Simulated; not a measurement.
# O2Br3Y7, a composed functional: a self-consistent calculation at fixed positions

Program: an electronic-structure code (development build), plane waves with its own PAW datasets. The cell is a known structure type with other elements put in, at an estimated volume. It was generated, and needn't be a real material.

## Input

Lengths are in Å, energies in eV and positions fractional. Keys for the starting density, mixing and convergence are left out.

```yaml
crystal:
  lattice:
    - [0.0, 4.683912, 0.0]
    - [4.683912, 0.0, 0.0]
    - [2.341956, 2.341956, -12.542668]
  atoms:
    - { symbol: O, position: [0.0933, 0.0933, 0.8134] }
    - { symbol: O, position: [0.9067, 0.9067, 0.1866] }
    - { symbol: Br, position: [0.3134, 0.3134, 0.3732] }
    - { symbol: Br, position: [0.6866, 0.6866, 0.6268] }
    - { symbol: "Y", position: [0.5933, 0.0933, 0.8134] }
    - { symbol: "Y", position: [0.0933, 0.5933, 0.8134] }
    - { symbol: "Y", position: [0.4067, 0.9067, 0.1866] }
    - { symbol: "Y", position: [0.9067, 0.4067, 0.1866] }
    - { symbol: "Y", position: [0.0, 0.0, 0.0] }
    - { symbol: Br, position: [0.5, 0.5, 0.0] }
    - { symbol: "Y", position: [0.1865, 0.1865, 0.627] }
    - { symbol: "Y", position: [0.8135, 0.8135, 0.373] }
kpoints:
  mp_grid: { grid: [4, 4, 2], shift: [0.0, 0.0, 0.5] }
magnetization:
  spin_polarized: false
scf:
  occupations: { method: cold, width: 0.071 }
  lower_state_search: "off"
hamiltonian:
  pseudopotentials: { kind: paw }
  xc: { exchange: r2scan, correlation: pbesol }
basis:
  ecutwfc: 500
```

## Result

- Free energy: -36608.6280 eV per cell, -3050.7190 eV per atom (its zero depends on the PAW datasets)
- Energy extrapolated to zero smearing: -36608.6283 eV per cell
- Valence electrons: 110
- k-points at the start of the run: 10
- Spin: not polarised

Electrons near each atom are the smooth valence density's integral over a sphere (radii in Å: O 0.95, Br 1.40, Y 1.40). The spheres may overlap, only waves up to 11 Å⁻¹ are summed, and the values aren't ionic charges.

| Atom | Electrons |
|---|---|
| O 1 | 5.80 |
| O 2 | 5.80 |
| Br 3 | 6.11 |
| Br 4 | 6.11 |
| Y 5 | 9.13 |
| Y 6 | 9.13 |
| Y 7 | 9.13 |
| Y 8 | 9.13 |
| Y 9 | 9.10 |
| Br 10 | 6.13 |
| Y 11 | 8.94 |
| Y 12 | 8.94 |

Long-wave Fourier components of the smooth valence density, as its integral over the cell times exp(-iG·r), in electrons:

| h k l | d, Å | Re | Im |
|---|---|---|---|
| 0 0 1 | 12.543 | 14.0 | 0.00 |
| 0 0 2 | 6.271 | -19.1 | 0.00 |
| 0 1 0 | 4.604 | 14.1 | 0.00 |
| 0 1 1 | 4.604 | 14.1 | 0.00 |
| 1 0 0 | 4.604 | 14.1 | 0.00 |
| 1 0 1 | 4.604 | 14.1 | 0.00 |
| 0 0 3 | 4.181 | -8.03 | 0.00 |
| 0 1 2 | 4.087 | -4.22 | 0.00 |
| 0 1 -1 | 4.087 | -4.21 | 0.00 |
| 1 0 2 | 4.087 | -4.22 | 0.00 |
| 1 0 -1 | 4.087 | -4.21 | 0.00 |
| 0 1 3 | 3.424 | -2.36 | 0.00 |
| 0 1 -2 | 3.424 | -2.39 | 0.00 |
| 1 0 3 | 3.424 | -2.36 | 0.00 |

This state isn't known to be the ground state.
